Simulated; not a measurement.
# CsBrB2S7, r2SCAN: a self-consistent calculation at fixed positions

Program: an electronic-structure code (development build), plane waves with its own PAW datasets. The cell is a crystal's, with a point defect. It was generated, and needn't be a real material.

## Input

Lengths are in Å, energies in eV and positions fractional. Keys for the starting density, mixing and convergence are left out.

```yaml
crystal:
  lattice:
    - [4.341315, 4.841012, 0.019337]
    - [4.365068, -4.862378, -0.0261]
    - [0.907179, -0.034064, -6.666786]
  atoms:
    - { symbol: Cs, position: [0.897862, 0.100917, 0.015049] }
    - { symbol: Br, position: [0.476345, 0.503897, 0.508228] }
    - { symbol: B, position: [0.946856, 0.66374, 0.577619] }
    - { symbol: B, position: [0.332041, 0.058063, 0.423889] }
    - { symbol: S, position: [0.681204, 0.635378, 0.772974] }
    - { symbol: S, position: [0.354493, 0.322931, 0.235288] }
    - { symbol: S, position: [0.84087, 0.527071, 0.335353] }
    - { symbol: S, position: [0.485776, 0.152449, 0.653225] }
    - { symbol: S, position: [0.170058, 0.565276, 0.714791] }
    - { symbol: S, position: [0.451469, 0.832206, 0.285378] }
    - { symbol: S, position: [0.003869, 0.991482, 0.496268] }
kpoints:
  mp_grid: { grid: [3, 3, 3], shift: [0.5, 0.5, 0.0] }
magnetization:
  spin_polarized: false
scf:
  occupations: { method: cold, width: 0.011 }
  lower_state_search: "off"
hamiltonian:
  pseudopotentials: { kind: paw }
  xc: r2scan
basis:
  ecutwfc: 500
```

## Result

- Free energy: -15130.6966 eV per cell, -1375.5179 eV per atom (its zero depends on the PAW datasets)
- Energy extrapolated to zero smearing: -15130.6965 eV per cell
- Valence electrons: 64
- k-points at the start of the run: 14
- Spin: not polarised

Electrons near each atom are the smooth valence density's integral over a sphere (radii in Å: Cs 1.40, Br 1.40, B 1.15, S 1.32). The spheres may overlap, only waves up to 11 Å⁻¹ are summed, and the values aren't ionic charges.

| Atom | Electrons |
|---|---|
| Cs 1 | 6.68 |
| Br 2 | 6.14 |
| B 3 | 2.77 |
| B 4 | 2.76 |
| S 5 | 5.18 |
| S 6 | 5.22 |
| S 7 | 5.13 |
| S 8 | 5.21 |
| S 9 | 5.30 |
| S 10 | 5.21 |
| S 11 | 5.19 |

Long-wave Fourier components of the smooth valence density, as its integral over the cell times exp(-iG·r), in electrons:

| h k l | d, Å | Re | Im |
|---|---|---|---|
| 0 0 1 | 6.666 | -14.7 | -0.69 |
| 0 1 0 | 6.458 | -3.70 | -0.04 |
| 1 0 0 | 6.435 | -3.70 | 0.28 |
| 0 1 1 | 4.910 | 1.55 | -7.41 |
| 1 0 1 | 4.866 | 2.89 | 6.85 |
| 1 -1 0 | 4.851 | 7.70 | -2.40 |
| 1 0 -1 | 4.425 | 6.68 | 2.58 |
| 0 1 -1 | 4.407 | 6.92 | -0.53 |
| 1 1 0 | 4.313 | 0.44 | 0.76 |
| 1 -1 -1 | 3.940 | -2.40 | 9.98 |
| 1 -1 1 | 3.905 | -1.07 | 8.59 |
| 1 1 1 | 3.868 | -4.06 | -0.55 |
| 1 1 -1 | 3.416 | 6.68 | -1.17 |
| 0 0 2 | 3.333 | -2.56 | -0.73 |

This state isn't known to be the ground state.
